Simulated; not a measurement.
# I2O4Sr2Bi2, PBE: a self-consistent calculation at fixed positions

Program: an electronic-structure code (development build), plane waves with its own PAW datasets. The cell matches entry 1533335 of the Crystallography Open Database, at 1.000 times its volume per atom.

## Input

Lengths are in Å, energies in eV and positions fractional. Keys for the starting density, mixing and convergence are left out.

```yaml
crystal:
  lattice:
    - [5.872559, 0.0, 0.0]
    - [2.93628, -6.767499, 0.0]
    - [0.0, 0.0, -5.736553]
  atoms:
    - { symbol: I, position: [0.7445, 0.511, 0.75] }
    - { symbol: I, position: [0.2555, 0.489, 0.25] }
    - { symbol: O, position: [0.247, 0.0, 0.0] }
    - { symbol: O, position: [0.753, 0.0, 0.5] }
    - { symbol: O, position: [0.753, 0.0, 0.0] }
    - { symbol: O, position: [0.247, 0.0, 0.5] }
    - { symbol: Sr, position: [0.405, 0.19, 0.75] }
    - { symbol: Sr, position: [0.595, 0.81, 0.25] }
    - { symbol: Bi, position: [0.0739, 0.8522, 0.75] }
    - { symbol: Bi, position: [0.9261, 0.1478, 0.25] }
kpoints:
  mp_grid: { grid: [4, 3, 3], shift: [0.0, 0.5, 0.5] }
magnetization:
  spin_polarized: false
scf:
  occupations: { method: fermi_dirac }
  lower_state_search: "off"
hamiltonian:
  pseudopotentials: { kind: paw }
  xc: pbe
basis:
  ecutwfc: 420
```

## Result

- Free energy: -49185.2953 eV per cell, -4918.5295 eV per atom (its zero depends on the PAW datasets)
- Energy extrapolated to zero smearing: -49185.2953 eV per cell
- Valence electrons: 108
- k-points at the start of the run: 14
- Spin: not polarised

Electrons near each atom are the smooth valence density's integral over a sphere (radii in Å: I 1.40, O 0.95, Sr 1.40, Bi 1.40). The spheres may overlap, only waves up to 11 Å⁻¹ are summed, and the values aren't ionic charges.

| Atom | Electrons |
|---|---|
| I 1 | 15.14 |
| I 2 | 15.14 |
| O 3 | 5.65 |
| O 4 | 5.65 |
| O 5 | 5.65 |
| O 6 | 5.65 |
| Sr 7 | 8.13 |
| Sr 8 | 8.13 |
| Bi 9 | 12.70 |
| Bi 10 | 12.70 |

Long-wave Fourier components of the smooth valence density, as its integral over the cell times exp(-iG·r), in electrons:

| h k l | d, Å | Re | Im |
|---|---|---|---|
| 0 1 0 | 6.768 | 14.2 | 0.00 |
| 1 0 0 | 5.387 | 8.10 | 0.00 |
| 1 1 0 | 5.387 | 8.10 | 0.00 |
| 0 1 1 | 4.376 | -6.55 | 0.00 |
| 0 1 -1 | 4.376 | 6.55 | 0.00 |
| 1 0 1 | 3.927 | -8.98 | 0.00 |
| 1 0 -1 | 3.927 | 8.98 | 0.00 |
| 1 1 1 | 3.927 | 8.98 | 0.00 |
| 1 1 -1 | 3.927 | -8.98 | 0.00 |
| 1 2 0 | 3.578 | 8.27 | 0.00 |
| 1 -1 0 | 3.578 | 8.27 | 0.00 |
| 0 2 0 | 3.384 | 28.7 | 0.00 |
| 1 2 1 | 3.036 | -45.3 | 0.00 |
| 1 2 -1 | 3.036 | 45.3 | 0.00 |

This state isn't known to be the ground state.
